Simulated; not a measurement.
# Tl2K2O2, a composed functional: a self-consistent calculation at fixed positions

Program: an electronic-structure code (development build), plane waves with its own PAW datasets. The cell is disordered. It was generated, and needn't be a real material.

## Input

Lengths are in Å, energies in eV and positions fractional. Keys for the starting density, mixing and convergence are left out.

```yaml
crystal:
  lattice:
    - [5.418618, -0.140623, -1.655393]
    - [-0.022003, 5.420785, 1.08458]
    - [0.244223, -0.153023, 5.143019]
  atoms:
    - { symbol: Tl, position: [0.666943, 0.874092, 0.964736] }
    - { symbol: Tl, position: [0.814588, 0.147993, 0.493896] }
    - { symbol: K, position: [0.107906, 0.626892, 0.734414] }
    - { symbol: K, position: [0.242913, 0.071329, 0.196197] }
    - { symbol: O, position: [0.476127, 0.426762, 0.506741] }
    - { symbol: O, position: [0.93644, 0.552906, 0.20174] }
kpoints:
  mp_grid: { grid: [4, 4, 4], shift: [0.5, 0.5, 0.5] }
magnetization:
  spin_polarized: false
scf:
  occupations: { method: cold, width: 0.0111 }
  lower_state_search: "off"
hamiltonian:
  pseudopotentials: { kind: paw }
  xc: { exchange: rpbe, correlation: lda }
basis:
  ecutwfc: 420
```

## Result

- Free energy: -27387.1122 eV per cell, -4564.5187 eV per atom (its zero depends on the PAW datasets)
- Energy extrapolated to zero smearing: -27387.1122 eV per cell
- Valence electrons: 56
- k-points at the start of the run: 32
- Spin: not polarised

Electrons near each atom are the smooth valence density's integral over a sphere (radii in Å: Tl 1.40, K 1.40, O 0.95). The spheres may overlap, only waves up to 11 Å⁻¹ are summed, and the values aren't ionic charges.

| Atom | Electrons |
|---|---|
| Tl 1 | 11.28 |
| Tl 2 | 11.27 |
| K 3 | 7.88 |
| K 4 | 7.87 |
| O 5 | 5.40 |
| O 6 | 5.48 |

Long-wave Fourier components of the smooth valence density, as the integral over the cell of the density times exp(-iG·r), in electrons:

| h k l | d, Å | Re | Im |
|---|---|---|---|
| 1 0 0 | 5.488 | 4.40 | 8.36 |
| 0 1 0 | 5.445 | 4.28 | 0.42 |
| 0 0 1 | 4.936 | -2.67 | -2.97 |
| 1 0 -1 | 4.194 | -0.19 | 0.60 |
| 0 1 1 | 3.967 | -0.49 | 10.9 |
| 1 -1 0 | 3.959 | -4.15 | 4.73 |
| 1 1 0 | 3.778 | -3.82 | 7.42 |
| 1 -1 -1 | 3.621 | 10.3 | 3.41 |
| 0 1 -1 | 3.410 | 11.8 | 16.4 |
| 1 0 1 | 3.304 | -2.18 | -2.20 |
| 1 1 -1 | 3.087 | -9.05 | -9.04 |
| 1 1 1 | 2.920 | -28.4 | -0.49 |
| 2 0 0 | 2.744 | -3.98 | -1.56 |
| 1 -1 1 | 2.737 | -6.40 | -3.50 |

This state isn't known to be the ground state.
